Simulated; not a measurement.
# LiBiF6, PBE: a self-consistent calculation at fixed positions

Program: an electronic-structure code (development build), plane waves with its own PAW datasets. The cell is strained, with displaced atoms. It was generated, and needn't be a real material.

## Input

Lengths are in Å, energies in eV and positions fractional. Keys for the starting density, mixing and convergence are left out.

```yaml
crystal:
  lattice:
    - [5.099535, -0.051268, -0.04069]
    - [-2.594167, 4.445435, 0.049787]
    - [-0.007025, -2.915931, 4.55292]
  atoms:
    - { symbol: Li, position: [0.500139, 0.997613, 0.504428] }
    - { symbol: Bi, position: [0.004592, 0.000716, 0.992671] }
    - { symbol: F, position: [0.402251, 0.211094, 0.24031] }
    - { symbol: F, position: [0.025149, 0.409061, 0.239215] }
    - { symbol: F, position: [0.813829, 0.84015, 0.241845] }
    - { symbol: F, position: [0.600046, 0.798044, 0.763631] }
    - { symbol: F, position: [0.976326, 0.59314, 0.7677] }
    - { symbol: F, position: [0.186923, 0.166622, 0.766479] }
kpoints:
  mp_grid: { grid: [4, 5, 4], shift: [0.5, 0.5, 0.5] }
magnetization:
  spin_polarized: false
scf:
  occupations: { method: gaussian, width: 0.292 }
  lower_state_search: "off"
hamiltonian:
  pseudopotentials: { kind: paw }
  xc: pbe
basis:
  ecutwfc: 420
```

## Result

- Free energy: -17448.5294 eV per cell, -2181.0662 eV per atom (its zero depends on the PAW datasets)
- Energy extrapolated to zero smearing: -17448.5294 eV per cell
- Valence electrons: 60
- k-points at the start of the run: 40
- Spin: not polarised

Electrons near each atom are the smooth valence density's integral over a sphere (radii in Å: Li 1.40, Bi 1.40, F 0.96). The spheres may overlap, only waves up to 11 Å⁻¹ are summed, and the values aren't ionic charges.

| Atom | Electrons |
|---|---|
| Li 1 | 2.36 |
| Bi 2 | 14.82 |
| F 3 | 6.80 |
| F 4 | 6.81 |
| F 5 | 6.77 |
| F 6 | 6.80 |
| F 7 | 6.84 |
| F 8 | 6.85 |

Long-wave Fourier components of the smooth valence density, as the integral over the cell of the density times exp(-iG·r), in electrons:

| h k l | d, Å | Re | Im |
|---|---|---|---|
| 0 0 1 | 4.572 | 11.5 | 0.42 |
| 1 -1 0 | 4.263 | 15.5 | 0.11 |
| 0 1 -1 | 4.190 | 16.0 | -0.75 |
| 1 0 0 | 4.163 | 15.0 | -0.26 |
| 0 1 0 | 3.737 | 10.7 | -0.16 |
| 1 0 -1 | 3.702 | 9.63 | -0.79 |
| 1 -1 1 | 3.701 | 10.0 | -0.16 |
| 1 -1 -1 | 2.744 | 10.4 | -0.36 |
| 0 1 -2 | 2.692 | 10.1 | -0.41 |
| 1 0 1 | 2.690 | 11.1 | -0.06 |
| 1 -2 1 | 2.573 | -6.85 | 0.15 |
| 2 -1 0 | 2.549 | -3.83 | -0.45 |
| 1 1 -1 | 2.529 | -3.80 | -0.27 |
| 0 1 1 | 2.344 | -2.07 | 0.40 |

This state isn't known to be the ground state.
